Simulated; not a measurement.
# Sr2Cl2Zn2P2, a composed functional: a self-consistent calculation at fixed positions

Program: an electronic-structure code (development build), plane waves with its own PAW datasets. The cell is a known structure type with other elements put in, at an estimated volume. It was generated, and needn't be a real material.

## Input

Lengths are in Å, energies in eV and positions fractional. Keys for the starting density, mixing and convergence are left out.

```yaml
crystal:
  lattice:
    - [4.280238, 0.0, 0.0]
    - [0.0, 4.280238, 0.0]
    - [0.0, 0.0, 9.567277]
  atoms:
    - { symbol: Sr, position: [0.25, 0.25, 0.3424] }
    - { symbol: Sr, position: [0.75, 0.75, 0.6576] }
    - { symbol: Cl, position: [0.25, 0.75, 0.5] }
    - { symbol: Cl, position: [0.75, 0.25, 0.5] }
    - { symbol: Zn, position: [0.25, 0.75, 0.0] }
    - { symbol: Zn, position: [0.75, 0.25, 0.0] }
    - { symbol: P, position: [0.75, 0.75, 0.1642] }
    - { symbol: P, position: [0.25, 0.25, 0.8358] }
kpoints:
  mp_grid: { grid: [4, 4, 2], shift: [0.5, 0.5, 0.5] }
magnetization:
  spin_polarized: false
scf:
  occupations: { method: fermi_dirac }
  lower_state_search: "off"
hamiltonian:
  pseudopotentials: { kind: paw }
  xc: { exchange: { slater: 0.87, rpbe: 0.13 }, correlation: pbesol }
basis:
  ecutwfc: 420
```

## Result

- Free energy: -16841.8501 eV per cell, -2105.2313 eV per atom (its zero depends on the PAW datasets)
- Energy extrapolated to zero smearing: -16841.8501 eV per cell
- Valence electrons: 68
- k-points at the start of the run: 3
- Spin: not polarised

Electrons near each atom are the smooth valence density's integral over a sphere (radii in Å: Sr 1.40, Cl 1.28, Zn 1.40, P 1.39). The spheres may overlap, only waves up to 11 Å⁻¹ are summed, and the values aren't ionic charges.

| Atom | Electrons |
|---|---|
| Sr 1 | 8.18 |
| Sr 2 | 8.18 |
| Cl 3 | 6.40 |
| Cl 4 | 6.40 |
| Zn 5 | 11.09 |
| Zn 6 | 11.09 |
| P 7 | 4.27 |
| P 8 | 4.27 |

Long-wave Fourier components of the smooth valence density, as its integral over the cell times exp(-iG·r), in electrons:

| h k l | d, Å | Re | Im |
|---|---|---|---|
| 0 0 1 | 9.567 | 4.68 | 0.00 |
| 0 0 2 | 4.784 | 22.3 | 0.00 |
| 0 1 1 | 3.907 | -5.23 | 0.00 |
| 0 1 -1 | 3.907 | 5.23 | 0.00 |
| 1 0 1 | 3.907 | -5.23 | 0.00 |
| 1 0 -1 | 3.907 | 5.23 | 0.00 |
| 0 1 2 | 3.190 | 12.6 | 0.00 |
| 0 1 -2 | 3.190 | -12.6 | 0.00 |
| 1 0 2 | 3.190 | 12.6 | 0.00 |
| 1 0 -2 | 3.190 | -12.6 | 0.00 |
| 0 0 3 | 3.189 | 15.5 | 0.00 |
| 1 1 0 | 3.027 | 11.1 | 0.00 |
| 1 -1 0 | 3.027 | -11.1 | 0.00 |
| 1 1 1 | 2.886 | 13.0 | 0.00 |

This state isn't known to be the ground state.
